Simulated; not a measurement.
# CeAs, a composed functional: a self-consistent calculation at fixed positions

Program: an electronic-structure code (development build), plane waves with its own PAW datasets. The cell matches entry 9008610 of the Crystallography Open Database, at 0.984 times its volume per atom.

## Input

Lengths are in Å, energies in eV and positions fractional. Keys for the starting density, mixing and convergence are left out.

```yaml
crystal:
  lattice:
    - [0.0, 3.013881, 3.013881]
    - [3.013881, 0.0, 3.013881]
    - [3.013881, 3.013881, 0.0]
  atoms:
    - { symbol: Ce, position: [0.0, 0.0, 0.0] }
    - { symbol: As, position: [0.5, 0.5, 0.5] }
kpoints:
  mp_grid: { grid: [5, 5, 5], shift: [0.0, 0.0, 0.0] }
magnetization:
  spin_polarized: false
scf:
  occupations: { method: fermi_dirac }
  lower_state_search: "off"
hamiltonian:
  pseudopotentials: { kind: paw }
  xc:
    exchange: { pbe: { weight: 1.0, kappa: 0.887, mu: 0.1648 } }
    correlation: pbesol
basis:
  ecutwfc: 420
```

## Result

- Free energy: -11368.7841 eV per cell, -5684.3921 eV per atom (its zero depends on the PAW datasets)
- Energy extrapolated to zero smearing: -11368.6734 eV per cell
- Valence electrons: 27
- k-points at the start of the run: 10
- Spin: not polarised

Electrons near each atom are the smooth valence density's integral over a sphere (radii in Å: Ce 1.40, As 1.40). The spheres may overlap, only waves up to 11 Å⁻¹ are summed, and the values aren't ionic charges.

| Atom | Electrons |
|---|---|
| Ce 1 | 9.28 |
| As 2 | 14.19 |

Long-wave Fourier components of the smooth valence density, as its integral over the cell times exp(-iG·r), in electrons:

| h k l | d, Å | Re | Im |
|---|---|---|---|
| 0 1 0 | 3.480 | -5.40 | 0.00 |
| 1 0 0 | 3.480 | -5.40 | 0.00 |
| 0 0 1 | 3.480 | -5.40 | 0.00 |
| 1 1 1 | 3.480 | -5.40 | 0.00 |
| 0 1 1 | 3.014 | 14.7 | 0.00 |
| 1 0 1 | 3.014 | 14.7 | 0.00 |
| 1 1 0 | 3.014 | 14.7 | 0.00 |
| 0 1 -1 | 2.131 | 9.56 | 0.00 |
| 1 0 -1 | 2.131 | 9.56 | 0.00 |
| 1 1 2 | 2.131 | 9.56 | 0.00 |
| 1 2 1 | 2.131 | 9.56 | 0.00 |
| 1 -1 0 | 2.131 | 9.56 | 0.00 |
| 2 1 1 | 2.131 | 9.56 | 0.00 |
| 0 2 1 | 1.817 | -5.46 | 0.00 |

This state isn't known to be the ground state.
